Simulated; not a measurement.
# HfSn6Fe6, a composed functional: a self-consistent calculation at fixed positions

Program: an electronic-structure code (development build), plane waves with its own PAW datasets. The cell is a known structure type with other elements put in, at an estimated volume. It was generated, and needn't be a real material.

## Input

Lengths are in Å, energies in eV and positions fractional. Keys for the starting density, mixing and convergence are left out.

```yaml
crystal:
  lattice:
    - [2.745862, 4.755969, 0.0]
    - [-2.745862, 4.755969, 0.0]
    - [0.0, 0.0, 8.800335]
  atoms:
    - { symbol: Hf, position: [0.0, 0.0, 0.0] }
    - { symbol: Sn, position: [0.3333, 0.3334, 0.5] }
    - { symbol: Sn, position: [0.6666, 0.6667, 0.5] }
    - { symbol: Sn, position: [0.3333, 0.3334, 0.0] }
    - { symbol: Sn, position: [0.6666, 0.6667, 0.0] }
    - { symbol: Sn, position: [0.0, 0.0, 0.345] }
    - { symbol: Sn, position: [0.0, 0.0, 0.655] }
    - { symbol: Fe, position: [0.5, 0.5, 0.2489] }
    - { symbol: Fe, position: [0.5, 0.0, 0.2489] }
    - { symbol: Fe, position: [0.0, 0.5, 0.2489] }
    - { symbol: Fe, position: [0.0, 0.5, 0.7511] }
    - { symbol: Fe, position: [0.5, 0.0, 0.7511] }
    - { symbol: Fe, position: [0.5, 0.5, 0.7511] }
kpoints:
  mp_grid: { grid: [4, 4, 2], shift: [0.0, 0.0, 0.0] }
magnetization:
  spin_polarized: false
scf:
  occupations: { method: fermi_dirac }
  lower_state_search: "off"
hamiltonian:
  pseudopotentials: { kind: paw }
  xc: { exchange: { b88: 0.79, slater: 0.21 }, correlation: vwn5 }
basis:
  ecutwfc: 420
```

## Result

- Free energy: -79066.4031 eV per cell, -6082.0310 eV per atom (its zero depends on the PAW datasets)
- Energy extrapolated to zero smearing: -79065.9898 eV per cell
- Valence electrons: 206
- k-points at the start of the run: 14
- Spin: not polarised

Electrons near each atom are the smooth valence density's integral over a sphere (radii in Å: Hf 1.40, Sn 1.40, Fe 1.40). The spheres may overlap, only waves up to 11 Å⁻¹ are summed, and the values aren't ionic charges.

| Atom | Electrons |
|---|---|
| Hf 1 | 23.75 |
| Sn 2 | 12.42 |
| Sn 3 | 12.42 |
| Sn 4 | 12.51 |
| Sn 5 | 12.51 |
| Sn 6 | 12.38 |
| Sn 7 | 12.38 |
| Fe 8 | 15.66 |
| Fe 9 | 15.66 |
| Fe 10 | 15.66 |
| Fe 11 | 15.66 |
| Fe 12 | 15.66 |
| Fe 13 | 15.66 |

Long-wave Fourier components of the smooth valence density, as its integral over the cell times exp(-iG·r), in electrons:

| h k l | d, Å | Re | Im |
|---|---|---|---|
| 0 0 1 | 8.800 | 10.6 | 0.00 |
| 0 1 0 | 4.756 | -6.16 | 0.01 |
| 1 0 0 | 4.756 | -6.16 | -0.01 |
| 1 1 0 | 4.756 | -6.15 | 0.00 |
| 0 0 2 | 4.400 | -26.1 | 0.00 |
| 0 1 1 | 4.184 | 8.84 | 0.00 |
| 0 1 -1 | 4.184 | 8.84 | 0.00 |
| 1 0 1 | 4.184 | 8.84 | 0.00 |
| 1 0 -1 | 4.184 | 8.84 | 0.00 |
| 1 1 1 | 4.184 | 8.84 | 0.00 |
| 1 1 -1 | 4.184 | 8.84 | 0.00 |
| 0 1 2 | 3.230 | 18.3 | 0.01 |
| 0 1 -2 | 3.230 | 18.3 | 0.01 |
| 1 0 2 | 3.230 | 18.3 | -0.01 |

This state isn't known to be the ground state.
